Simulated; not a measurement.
# KAuF6, PBE: a self-consistent calculation at fixed positions

Program: an electronic-structure code (development build), plane waves with its own PAW datasets. The cell is strained, with displaced atoms. It was generated, and needn't be a real material.

## Input

Lengths are in Å, energies in eV and positions fractional. Keys for the starting density, mixing and convergence are left out.

```yaml
crystal:
  lattice:
    - [3.798632, 2.17011, 2.441009]
    - [-3.839188, 2.178774, 2.49566]
    - [-0.012775, -4.351755, 2.470881]
  atoms:
    - { symbol: K, position: [0.550751, 0.517839, 0.482568] }
    - { symbol: Au, position: [0.990499, 0.982284, 0.028693] }
    - { symbol: F, position: [0.299662, 0.292246, 0.945595] }
    - { symbol: F, position: [0.957195, 0.24459, 0.280544] }
    - { symbol: F, position: [0.298051, 0.985124, 0.3288] }
    - { symbol: F, position: [0.078962, 0.739415, 0.694033] }
    - { symbol: F, position: [0.743553, 0.745263, 0.032815] }
    - { symbol: F, position: [0.748795, 0.027734, 0.713726] }
kpoints:
  mp_grid: { grid: [4, 4, 4], shift: [0.5, 0.5, 0.0] }
magnetization:
  spin_polarized: false
scf:
  occupations: { method: fermi_dirac }
  lower_state_search: "off"
hamiltonian:
  pseudopotentials: { kind: paw }
  xc: pbe
basis:
  ecutwfc: 420
```

## Result

- Free energy: -19528.6777 eV per cell, -2441.0847 eV per atom (its zero depends on the PAW datasets)
- Energy extrapolated to zero smearing: -19528.6773 eV per cell
- Valence electrons: 70
- k-points at the start of the run: 32
- Spin: not polarised

Electrons near each atom are the smooth valence density's integral over a sphere (radii in Å: K 1.40, Au 1.40, F 0.96). The spheres may overlap, only waves up to 11 Å⁻¹ are summed, and the values aren't ionic charges.

| Atom | Electrons |
|---|---|
| K 1 | 7.81 |
| Au 2 | 19.57 |
| F 3 | 6.61 |
| F 4 | 6.80 |
| F 5 | 6.63 |
| F 6 | 6.61 |
| F 7 | 7.08 |
| F 8 | 6.67 |

Long-wave Fourier components of the smooth valence density, as the integral over the cell of the density times exp(-iG·r), in electrons:

| h k l | d, Å | Re | Im |
|---|---|---|---|
| 0 1 0 | 4.957 | 18.8 | 2.07 |
| 0 0 1 | 4.899 | 12.4 | -2.14 |
| 1 0 0 | 4.891 | 16.1 | 2.09 |
| 1 -1 0 | 3.819 | 23.3 | -1.10 |
| 0 1 -1 | 3.784 | 19.7 | 2.41 |
| 1 0 -1 | 3.777 | 17.8 | 2.78 |
| 0 1 1 | 3.246 | 5.58 | -1.97 |
| 1 1 0 | 3.220 | 10.1 | 2.28 |
| 1 0 1 | 3.213 | 10.0 | 0.05 |
| 1 -1 -1 | 3.023 | 19.3 | 4.55 |
| 1 -1 1 | 3.000 | 18.7 | -0.42 |
| 1 1 -1 | 2.985 | 16.5 | 7.63 |
| 0 2 0 | 2.478 | 3.82 | 1.63 |
| 1 1 1 | 2.469 | -21.9 | 5.65 |

This state isn't known to be the ground state.
